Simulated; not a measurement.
# WRh2Si2, r2SCAN0: a self-consistent calculation at fixed positions

Program: an electronic-structure code (development build), plane waves with its own PAW datasets. The cell is a known structure type with other elements put in, at an estimated volume. It was generated, and needn't be a real material.

## Input

Lengths are in Å, energies in eV and positions fractional. Keys for the starting density, mixing and convergence are left out.

```yaml
crystal:
  lattice:
    - [0.0, 3.82974464, 0.0]
    - [3.82974464, 0.0, 0.0]
    - [1.91487232, 1.91487232, -4.69141331]
  atoms:
    - { symbol: W, position: [0.0, 0.0, 0.0] }
    - { symbol: Rh, position: [0.75, 0.25, 0.5] }
    - { symbol: Rh, position: [0.25, 0.75, 0.5] }
    - { symbol: Si, position: [0.375, 0.375, 0.25] }
    - { symbol: Si, position: [0.625, 0.625, 0.75] }
kpoints:
  mp_grid: { grid: [3, 3, 2], shift: [0, 0, 0] }
magnetization:
  spin_polarized: false
scf:
  occupations: { method: gaussian, width: 0.0231 }
hamiltonian:
  pseudopotentials: { kind: paw }
  xc: r2scan0
basis:
  ecutwfc: 500
```

## Result

The hybrid ran on the mesh above. Its free energy and density were then corrected to a 5×5×4 mesh, by adding the change that an r2SCAN run showed between the two meshes.

- Free energy: -24499.2098 eV per cell, -4899.8420 eV per atom (its zero depends on the PAW datasets)
- Valence electrons: 56
- k-points at the start of the run: 8
- Spin: not polarised

Electrons near each atom are the smooth valence density's integral over a sphere (radii in Å: W 1.40, Rh 1.40, Si 1.40). The spheres may overlap, only waves up to 11 Å⁻¹ are summed, and the values aren't ionic charges.

| Atom | Electrons |
|---|---|
| W 1 | 12.02 |
| Rh 2 | 17.12 |
| Rh 3 | 17.12 |
| Si 4 | 4.50 |
| Si 5 | 4.50 |

Long-wave Fourier components of the smooth valence density, as its integral over the cell times exp(-iG·r), in electrons:

| h k l | d, Å | Re | Im |
|---|---|---|---|
| 0 0 1 | 4.691 | -17.5 | 0.00 |
| 0 1 0 | 3.546 | 6.34 | 0.00 |
| 1 0 0 | 3.546 | 6.34 | 0.00 |
| 0 1 1 | 3.546 | 6.34 | 0.00 |
| 1 0 1 | 3.546 | 6.34 | 0.00 |
| 1 1 1 | 2.708 | -11.7 | 0.00 |
| 1 -1 0 | 2.708 | -11.7 | 0.00 |
| 0 1 -1 | 2.422 | 6.07 | 0.00 |
| 1 0 -1 | 2.422 | 6.07 | 0.00 |
| 0 1 2 | 2.422 | 6.06 | 0.00 |
| 1 0 2 | 2.422 | 6.06 | 0.00 |
| 0 0 2 | 2.346 | 21.0 | 0.00 |
| 1 1 0 | 2.345 | 21.8 | 0.00 |
| 1 1 2 | 2.345 | 21.8 | 0.00 |

This state isn't known to be the ground state.
